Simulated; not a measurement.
# BaTiO3, a composed functional: a self-consistent calculation at fixed positions

Program: an electronic-structure code (development build), plane waves with its own PAW datasets. The cell is strained, with displaced atoms. It was generated, and needn't be a real material.

## Input

Lengths are in Å, energies in eV and positions fractional. Keys for the starting density, mixing and convergence are left out.

```yaml
crystal:
  lattice:
    - [3.922132, 0.025854, -0.052197]
    - [0.025854, 3.889639, -0.031564]
    - [-0.052197, -0.031564, 3.962426]
  atoms:
    - { symbol: Ba, position: [0.468198, 0.505849, 0.529427], spin: 0.0 }
    - { symbol: Ti, position: [0.927087, 0.047871, 0.990604], spin: 1.0 }
    - { symbol: O, position: [0.48275, 0.031124, 0.94119], spin: 0.0 }
    - { symbol: O, position: [0.018642, 0.490502, 0.046465], spin: 0.0 }
    - { symbol: O, position: [0.977946, 0.057565, 0.545119], spin: 0.0 }
kpoints:
  mp_grid: { grid: [3, 3, 3], shift: [0, 0, 0] }
magnetization:
  spin_polarized: true
scf:
  occupations: { method: fermi_dirac, width: 0.0136 }
hamiltonian:
  pseudopotentials: { kind: paw }
  xc: { preset: r2scan0, exx: 0.202 }
basis:
  ecutwfc: 500
```

## Result

The hybrid ran on the mesh above. Its free energy and density were then corrected to a 5×5×5 mesh, by adding the change that an r2SCAN run showed between the two meshes.

- Free energy: -10180.6932 eV per cell, -2036.1386 eV per atom (its zero depends on the PAW datasets)
- Valence electrons: 40
- k-points at the start of the run: 14
- Spin: collinear, with every site's spin moment under 0.01 μB

Electrons near each atom are the smooth valence density's integral over a sphere (radii in Å: Ba 1.40, Ti 1.40, O 0.95). The spheres may overlap, only waves up to 11 Å⁻¹ are summed, and the values aren't ionic charges.

| Atom | Electrons |
|---|---|
| Ba 1 | 7.51 |
| Ti 2 | 12.60 |
| O 3 | 5.87 |
| O 4 | 5.84 |
| O 5 | 5.85 |

Long-wave Fourier components of the smooth valence density, as its integral over the cell times exp(-iG·r), in electrons:

| h k l | d, Å | Re | Im |
|---|---|---|---|
| 0 0 1 | 3.961 | 8.21 | 3.35 |
| 1 0 0 | 3.921 | 7.69 | 2.31 |
| 0 1 0 | 3.889 | 7.70 | -5.50 |
| 1 0 -1 | 2.824 | 5.17 | 3.88 |
| 0 1 -1 | 2.797 | 4.51 | -5.51 |
| 1 1 0 | 2.779 | 5.10 | 1.19 |
| 0 1 1 | 2.753 | 5.88 | 2.11 |
| 1 0 1 | 2.751 | 4.50 | 0.32 |
| 1 -1 0 | 2.744 | 3.02 | 6.85 |
| 1 1 -1 | 2.308 | -6.62 | 0.48 |
| 1 -1 -1 | 2.263 | -7.01 | 0.19 |
| 1 -1 1 | 2.248 | -7.37 | 2.61 |
| 1 1 1 | 2.244 | -6.18 | 3.20 |
| 0 0 2 | 1.980 | 12.8 | -1.04 |

This state isn't known to be the ground state. A hybrid can settle in a wrong state on a partly filled d or f shell, so these values are doubtful.
